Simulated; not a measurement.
# CuSe, r2SCAN: a self-consistent calculation at fixed positions

Program: an electronic-structure code (development build), plane waves with its own PAW datasets. The cell is a known structure type with other elements put in, at an estimated volume. It was generated, and needn't be a real material.

## Input

Lengths are in Å, energies in eV and positions fractional. Keys for the starting density, mixing and convergence are left out.

```yaml
crystal:
  lattice:
    - [0.0, 2.90224556, 2.90224556]
    - [2.90224556, 0.0, 2.90224556]
    - [2.90224556, 2.90224556, 0.0]
  atoms:
    - { symbol: Cu, position: [0.0, 0.0, 0.0], spin: 1.0 }
    - { symbol: Se, position: [0.25, 0.25, 0.25] }
kpoints:
  mp_grid: { grid: [5, 5, 5], shift: [0.0, 0.0, 0.0] }
magnetization:
  spin_polarized: true
scf:
  occupations: { method: fermi_dirac }
hamiltonian:
  pseudopotentials: { kind: paw }
  xc: r2scan
basis:
  ecutwfc: 500
```

## Result

- Free energy: -12109.4938 eV per cell, -6054.7469 eV per atom (its zero depends on the PAW datasets)
- Energy extrapolated to zero smearing: -12109.4686 eV per cell
- Valence electrons: 35
- k-points at the start of the run: 10
- Spin: collinear, with every site's spin moment under 0.01 μB

Electrons near each atom are the smooth valence density's integral over a sphere (radii in Å: Cu 1.40, Se 1.40). The spheres may overlap, only waves up to 11 Å⁻¹ are summed, and the values aren't ionic charges.

| Atom | Electrons |
|---|---|
| Cu 1 | 18.23 |
| Se 2 | 14.89 |

Long-wave Fourier components of the smooth valence density, as the integral over the cell of the density times exp(-iG·r), in electrons:

| h k l | d, Å | Re | Im |
|---|---|---|---|
| 0 1 0 | 3.351 | 15.2 | -11.6 |
| 1 0 0 | 3.351 | 15.2 | -11.6 |
| 1 1 1 | 3.351 | 15.2 | 11.6 |
| 0 0 1 | 3.351 | 15.2 | -11.6 |
| 0 1 1 | 2.902 | 3.70 | 0.00 |
| 1 0 1 | 2.902 | 3.70 | 0.00 |
| 1 1 0 | 2.902 | 3.70 | 0.00 |
| 0 1 -1 | 2.052 | 19.6 | 0.00 |
| 1 0 -1 | 2.052 | 19.6 | 0.00 |
| 1 1 2 | 2.052 | 19.6 | 0.00 |
| 1 2 1 | 2.052 | 19.6 | 0.00 |
| 1 -1 0 | 2.052 | 19.6 | 0.00 |
| 2 1 1 | 2.052 | 19.6 | 0.00 |
| 0 1 2 | 1.750 | 10.2 | 6.71 |

This state isn't known to be the ground state.
